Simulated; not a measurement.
# Ba2O6MnW, r2SCAN: a self-consistent calculation at fixed positions

Program: an electronic-structure code (development build), plane waves with its own PAW datasets. The cell is strained, with displaced atoms. It was generated, and needn't be a real material.

## Input

Lengths are in Å, energies in eV and positions fractional. Keys for the starting density, mixing and convergence are left out.

```yaml
crystal:
  lattice:
    - [-0.048141, 4.22854, 4.058676]
    - [4.053081, 0.058865, 3.95167]
    - [4.096988, 4.165442, 0.014958]
  atoms:
    - { symbol: Ba, position: [0.271722, 0.244609, 0.240782] }
    - { symbol: Ba, position: [0.719431, 0.753458, 0.765543] }
    - { symbol: O, position: [0.746894, 0.238534, 0.259966] }
    - { symbol: O, position: [0.246836, 0.792097, 0.258973] }
    - { symbol: O, position: [0.245216, 0.747447, 0.750893] }
    - { symbol: O, position: [0.780546, 0.249434, 0.722713] }
    - { symbol: O, position: [0.269614, 0.212067, 0.782876] }
    - { symbol: O, position: [0.725906, 0.686355, 0.301154] }
    - { symbol: Mn, position: [0.982874, 0.001713, 0.022632] }
    - { symbol: W, position: [0.501283, 0.475755, 0.521679] }
kpoints:
  mp_grid: { grid: [4, 4, 4], shift: [0.0, 0.5, 0.0] }
magnetization:
  spin_polarized: false
scf:
  occupations: { method: fermi_dirac }
  lower_state_search: "off"
hamiltonian:
  pseudopotentials: { kind: paw }
  xc: r2scan
basis:
  ecutwfc: 500
```

## Result

- Free energy: -29649.5806 eV per cell, -2964.9581 eV per atom (its zero depends on the PAW datasets)
- Energy extrapolated to zero smearing: -29649.4817 eV per cell
- Valence electrons: 85
- k-points at the start of the run: 32
- Spin: not polarised

Electrons near each atom are the smooth valence density's integral over a sphere (radii in Å: Ba 1.40, O 0.95, Mn 1.40, W 1.40). The spheres may overlap, only waves up to 11 Å⁻¹ are summed, and the values aren't ionic charges.

| Atom | Electrons |
|---|---|
| Ba 1 | 7.41 |
| Ba 2 | 7.40 |
| O 3 | 5.73 |
| O 4 | 5.67 |
| O 5 | 5.68 |
| O 6 | 5.71 |
| O 7 | 5.74 |
| O 8 | 5.87 |
| Mn 9 | 14.64 |
| W 10 | 13.18 |

Long-wave Fourier components of the smooth valence density, as the integral over the cell of the density times exp(-iG·r), in electrons:

| h k l | d, Å | Re | Im |
|---|---|---|---|
| 1 0 0 | 4.803 | -0.06 | 1.17 |
| 1 1 1 | 4.727 | -0.25 | -0.56 |
| 0 0 1 | 4.705 | 1.15 | -0.29 |
| 0 1 0 | 4.636 | 3.78 | -2.10 |
| 1 0 1 | 4.166 | 20.6 | -4.25 |
| 0 1 1 | 4.098 | 20.5 | -1.81 |
| 1 1 0 | 3.996 | 21.5 | -2.71 |
| 2 1 1 | 2.928 | 15.2 | 2.86 |
| 1 -1 0 | 2.922 | 14.2 | -2.64 |
| 1 1 2 | 2.921 | 14.5 | -3.68 |
| 1 0 -1 | 2.894 | 14.2 | -0.48 |
| 0 1 -1 | 2.842 | 15.3 | 0.92 |
| 1 2 1 | 2.829 | 14.2 | -5.69 |
| 2 0 1 | 2.526 | 2.48 | 2.12 |

This state isn't known to be the ground state. Spin polarisation was switched off, and a magnetic state may lie much lower.
